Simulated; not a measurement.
# N2Nb2I2O4PrClBi2, PBE: a self-consistent calculation at fixed positions

Program: an electronic-structure code (development build), plane waves with its own PAW datasets. The cell is a stack of two films. It was generated, and needn't be a real material.

## Input

Lengths are in Å, energies in eV and positions fractional. Keys for the starting density, mixing and convergence are left out.

```yaml
crystal:
  lattice:
    - [9.22792, 0.025804, 0.026888]
    - [-0.010679, -3.837786, -0.000567]
    - [0.024631, 0.001255, 8.475631]
  atoms:
    - { symbol: "N", position: [0.915059, 0.352717, 0.339867] }
    - { symbol: "N", position: [0.971458, 0.844097, 0.109416] }
    - { symbol: Nb, position: [0.025484, 0.838052, 0.33824] }
    - { symbol: Nb, position: [0.859046, 0.354526, 0.111806] }
    - { symbol: I, position: [0.262896, 0.348146, 0.340191] }
    - { symbol: I, position: [0.624712, 0.825042, 0.1108] }
    - { symbol: O, position: [0.213172, 0.39668, 0.622366] }
    - { symbol: O, position: [0.222926, 0.919326, 0.868667] }
    - { symbol: O, position: [0.546691, 0.414288, 0.626707] }
    - { symbol: O, position: [0.550969, 0.907015, 0.877439] }
    - { symbol: Pr, position: [0.392843, 0.437509, 0.863552] }
    - { symbol: Cl, position: [0.882136, 0.416314, 0.867303] }
    - { symbol: Bi, position: [0.094799, 0.910308, 0.623704] }
    - { symbol: Bi, position: [0.665758, 0.910449, 0.621515] }
kpoints:
  mp_grid: { grid: [2, 5, 2], shift: [0.5, 0.5, 0.0] }
magnetization:
  spin_polarized: false
scf:
  occupations: { method: gaussian, width: 0.1399 }
  lower_state_search: "off"
hamiltonian:
  pseudopotentials: { kind: paw }
  xc: pbe
basis:
  ecutwfc: 420
```

## Result

- Free energy: -59974.1201 eV per cell, -4283.8657 eV per atom (its zero depends on the PAW datasets)
- Energy extrapolated to zero smearing: -59973.9910 eV per cell
- Valence electrons: 144
- k-points at the start of the run: 10
- Spin: not polarised

Electrons near each atom are the smooth valence density's integral over a sphere (radii in Å: N 1.02, Nb 1.40, I 1.40, O 0.95, Pr 1.40, Cl 1.28, Bi 1.40). The spheres may overlap, only waves up to 11 Å⁻¹ are summed, and the values aren't ionic charges.

| Atom | Electrons |
|---|---|
| N 1 | 4.85 |
| N 2 | 4.81 |
| Nb 3 | 11.64 |
| Nb 4 | 11.76 |
| I 5 | 15.12 |
| I 6 | 15.21 |
| O 7 | 5.63 |
| O 8 | 5.50 |
| O 9 | 5.61 |
| O 10 | 5.67 |
| Pr 11 | 10.35 |
| Cl 12 | 6.46 |
| Bi 13 | 12.91 |
| Bi 14 | 12.66 |

Long-wave Fourier components of the smooth valence density, as its integral over the cell times exp(-iG·r), in electrons:

| h k l | d, Å | Re | Im |
|---|---|---|---|
| 1 0 0 | 9.228 | 7.11 | -0.75 |
| 0 0 1 | 8.476 | -0.26 | 0.72 |
| 1 0 1 | 6.260 | -6.16 | 0.60 |
| 1 0 -1 | 6.224 | -17.4 | 36.5 |
| 2 0 0 | 4.614 | 0.08 | -16.1 |
| 0 0 2 | 4.238 | -7.90 | -9.71 |
| 2 0 1 | 4.062 | 16.2 | 18.3 |
| 2 0 -1 | 4.043 | -6.23 | 17.6 |
| 1 0 2 | 3.860 | 26.2 | 11.6 |
| 1 0 -2 | 3.843 | -34.2 | 5.25 |
| 0 1 0 | 3.838 | 3.54 | 6.43 |
| 1 -1 0 | 3.550 | 14.9 | 10.0 |
| 1 1 0 | 3.537 | -9.01 | 6.93 |
| 0 1 -1 | 3.496 | 1.83 | 0.08 |

This state isn't known to be the ground state.
